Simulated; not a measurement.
# Br4Au4, PBE: a self-consistent calculation at fixed positions

Program: an electronic-structure code (development build), plane waves with its own PAW datasets. The cell is strained, with displaced atoms. It was generated, and needn't be a real material.

## Input

Lengths are in Å, energies in eV and positions fractional. Keys for the starting density, mixing and convergence are left out.

```yaml
crystal:
  lattice:
    - [4.239599, -0.048794, 0.016793]
    - [-0.048794, 4.239309, 0.006196]
    - [0.047479, 0.017518, 12.190182]
  atoms:
    - { symbol: Br, position: [0.265125, 0.262007, 0.156988] }
    - { symbol: Br, position: [0.248616, 0.252871, 0.657023] }
    - { symbol: Br, position: [0.75048, 0.757023, 0.342211] }
    - { symbol: Br, position: [0.74966, 0.748082, 0.842411] }
    - { symbol: Au, position: [0.006435, 0.990993, 0.998549] }
    - { symbol: Au, position: [0.493083, 0.005424, 0.500557] }
    - { symbol: Au, position: [0.500668, 0.506591, 0.999078] }
    - { symbol: Au, position: [0.987289, 0.514607, 0.498851] }
kpoints:
  mp_grid: { grid: [4, 4, 2], shift: [0.5, 0.5, 0.5] }
magnetization:
  spin_polarized: false
scf:
  occupations: { method: fermi_dirac }
  lower_state_search: "off"
hamiltonian:
  pseudopotentials: { kind: paw }
  xc: pbe
basis:
  ecutwfc: 420
```

## Result

- Free energy: -63730.7567 eV per cell, -7966.3446 eV per atom (its zero depends on the PAW datasets)
- Energy extrapolated to zero smearing: -63730.7567 eV per cell
- Valence electrons: 104
- k-points at the start of the run: 16
- Spin: not polarised

Electrons near each atom are the smooth valence density's integral over a sphere (radii in Å: Br 1.40, Au 1.40). The spheres may overlap, only waves up to 11 Å⁻¹ are summed, and the values aren't ionic charges.

| Atom | Electrons |
|---|---|
| Br 1 | 6.18 |
| Br 2 | 6.15 |
| Br 3 | 6.18 |
| Br 4 | 6.22 |
| Au 5 | 17.84 |
| Au 6 | 17.86 |
| Au 7 | 17.93 |
| Au 8 | 17.85 |

Long-wave Fourier components of the smooth valence density, as its integral over the cell times exp(-iG·r), in electrons:

| h k l | d, Å | Re | Im |
|---|---|---|---|
| 0 0 1 | 12.190 | 0.01 | 0.20 |
| 0 0 2 | 6.095 | 57.9 | 0.58 |
| 1 0 0 | 4.239 | -0.42 | 0.02 |
| 0 1 0 | 4.239 | -0.22 | 2.28 |
| 0 0 3 | 4.063 | 0.00 | 0.50 |
| 1 0 1 | 4.013 | -0.19 | -0.79 |
| 0 1 1 | 4.007 | -0.31 | 0.80 |
| 0 1 -1 | 4.000 | -0.33 | 0.37 |
| 1 0 -1 | 3.994 | -0.26 | -1.25 |
| 1 0 2 | 3.493 | -13.0 | 0.61 |
| 0 1 2 | 3.485 | -12.9 | 2.21 |
| 0 1 -2 | 3.475 | 13.1 | 1.78 |
| 1 0 -2 | 3.467 | 13.0 | -0.72 |
| 0 0 4 | 3.047 | 39.4 | 0.82 |

This state isn't known to be the ground state.
